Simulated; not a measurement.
# O4S2Sc4, r2SCAN0: a self-consistent calculation at fixed positions

Program: an electronic-structure code (development build), plane waves with its own PAW datasets. The cell is strained, with displaced atoms. It was generated, and needn't be a real material. It carries a charge of -1 e.

## Input

Lengths are in Å, energies in eV and positions fractional. Keys for the starting density, mixing and convergence are left out.

```yaml
crystal:
  lattice:
    - [1.915891, 3.143077, 0.033215]
    - [-1.751043, 3.047902, -0.023114]
    - [0.200358, 0.020744, 12.527216]
  atoms:
    - { symbol: O, position: [0.343572, 0.331254, 0.06533] }
    - { symbol: O, position: [0.660801, 0.67041, 0.574325] }
    - { symbol: O, position: [0.322479, 0.344711, 0.43527] }
    - { symbol: O, position: [0.682656, 0.631285, 0.934251] }
    - { symbol: S, position: [0.005946, 0.981435, 0.249258] }
    - { symbol: S, position: [0.984557, 0.03565, 0.746522] }
    - { symbol: Sc, position: [0.339376, 0.322982, 0.893002] }
    - { symbol: Sc, position: [0.638911, 0.665871, 0.394343] }
    - { symbol: Sc, position: [0.328716, 0.338453, 0.611823] }
    - { symbol: Sc, position: [0.670809, 0.671509, 0.102638] }
kpoints:
  mp_grid: { grid: [4, 4, 1], shift: [0, 0, 0] }
magnetization:
  spin_polarized: false
scf:
  occupations: { method: fermi_dirac }
hamiltonian:
  pseudopotentials: { kind: paw }
  xc: r2scan0
total_charge: -1
basis:
  ecutwfc: 500
```

## Result

The hybrid ran on the mesh above. Its free energy and density were then corrected to a 6×6×2 mesh, by adding the change that an r2SCAN run showed between the two meshes.

- Free energy: -12654.1183 eV per cell, -1265.4118 eV per atom (its zero depends on the PAW datasets)
- Valence electrons: 81
- k-points at the start of the run: 10
- Spin: not polarised

Electrons near each atom are the smooth valence density's integral over a sphere (radii in Å: O 0.95, S 1.32, Sc 1.40). The spheres may overlap, only waves up to 11 Å⁻¹ are summed, and the values aren't ionic charges.

| Atom | Electrons |
|---|---|
| O 1 | 5.82 |
| O 2 | 5.81 |
| O 3 | 5.81 |
| O 4 | 5.82 |
| S 5 | 5.53 |
| S 6 | 5.57 |
| Sc 7 | 9.73 |
| Sc 8 | 9.70 |
| Sc 9 | 9.77 |
| Sc 10 | 9.78 |

Long-wave Fourier components of the smooth valence density, as the integral over the cell of the density times exp(-iG·r), in electrons:

| h k l | d, Å | Re | Im |
|---|---|---|---|
| 0 0 1 | 12.523 | 0.35 | 0.88 |
| 0 0 2 | 6.261 | 13.3 | -0.72 |
| 0 0 3 | 4.174 | 2.05 | -0.38 |
| 1 0 0 | 3.226 | -17.3 | -0.23 |
| 1 0 1 | 3.146 | 6.81 | 1.61 |
| 0 0 4 | 3.131 | -19.7 | 0.81 |
| 1 0 -1 | 3.103 | -5.96 | 1.12 |
| 1 1 0 | 3.092 | -15.1 | -0.65 |
| 0 1 0 | 3.081 | -17.2 | -0.75 |
| 0 1 -1 | 3.009 | -8.34 | -0.36 |
| 1 1 1 | 3.004 | -7.05 | -0.40 |
| 1 1 -1 | 3.001 | 5.49 | 0.98 |
| 0 1 1 | 2.974 | 7.92 | -1.37 |
| 1 0 2 | 2.902 | -13.3 | -0.34 |

This state isn't known to be the ground state.
